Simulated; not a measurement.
# CrF3, PBE +U: a self-consistent calculation at fixed positions

Program: an electronic-structure code (development build), plane waves with its own PAW datasets. The cell is a known structure type with other elements put in, at an estimated volume. It was generated, and needn't be a real material.

## Input

Lengths are in Å, energies in eV and positions fractional. Keys for the starting density, mixing and convergence are left out.

```yaml
crystal:
  lattice:
    - [3.88683694, 0.0, 0.0]
    - [0.0, 3.88683694, 0.0]
    - [0.0, 0.0, 3.88683694]
  atoms:
    - { symbol: Cr, position: [0.0, 0.0, 0.0], spin: 3.0 }
    - { symbol: F, position: [0.5, 0.0, 0.0] }
    - { symbol: F, position: [0.0, 0.5, 0.0] }
    - { symbol: F, position: [0.0, 0.0, 0.5] }
kpoints:
  mp_grid: { grid: [5, 5, 5], shift: [0.5, 0.5, 0.5] }
magnetization:
  spin_polarized: true
scf:
  occupations: { method: gaussian, width: 0.0162 }
hamiltonian:
  pseudopotentials: { kind: paw }
  xc: pbe
  hubbard:
    projectors: all-electron-ortho-atomic
    sites: [{ species: Cr, l: d, u_eff: 2.86 }]
basis:
  ecutwfc: 420
```

## Result

- Free energy: -5803.4832 eV per cell, -1450.8708 eV per atom (its zero depends on the PAW datasets)
- Energy extrapolated to zero smearing: -5803.4832 eV per cell
- Valence electrons: 35
- k-points at the start of the run: 10
- Spin: collinear
- Total spin moment of the cell: about 3.0 μB

Electrons near each atom are the smooth valence density's integral over a sphere (radii in Å: Cr 1.40, F 0.96). The spheres may overlap, only waves up to 11 Å⁻¹ are summed, and the values aren't ionic charges. The spin moments are the program's own, from other spheres that don't overlap.

| Atom | Electrons | Spin moment, μB |
|---|---|---|
| Cr 1 | 13.80 | 2.42 |
| F 2 | 6.75 | 0.02 |
| F 3 | 6.75 | 0.02 |
| F 4 | 6.75 | 0.02 |

Eigenvalues of the Hubbard occupation matrices (spin up; spin down):

- Cr 1 3d: 0.23 0.23 0.97 0.97 0.97; 0.08 0.08 0.08 0.18 0.18

Long-wave Fourier components of the smooth valence density, as the integral over the cell of the density times exp(-iG·r), in electrons:

| h k l | d, Å | Re | Im |
|---|---|---|---|
| 0 0 1 | 3.887 | 16.5 | 0.00 |
| 0 1 0 | 3.887 | 16.5 | 0.00 |
| 1 0 0 | 3.887 | 16.5 | 0.00 |
| 0 1 1 | 2.748 | 3.40 | 0.00 |
| 0 1 -1 | 2.748 | 3.40 | 0.00 |
| 1 0 1 | 2.748 | 3.40 | 0.00 |
| 1 0 -1 | 2.748 | 3.40 | 0.00 |
| 1 1 0 | 2.748 | 3.40 | 0.00 |
| 1 -1 0 | 2.748 | 3.40 | 0.00 |
| 1 1 1 | 2.244 | -6.00 | 0.00 |
| 1 1 -1 | 2.244 | -6.00 | 0.00 |
| 1 -1 1 | 2.244 | -6.00 | 0.00 |
| 1 -1 -1 | 2.244 | -6.00 | 0.00 |
| 0 0 2 | 1.943 | 18.0 | 0.00 |

This state isn't known to be the ground state.
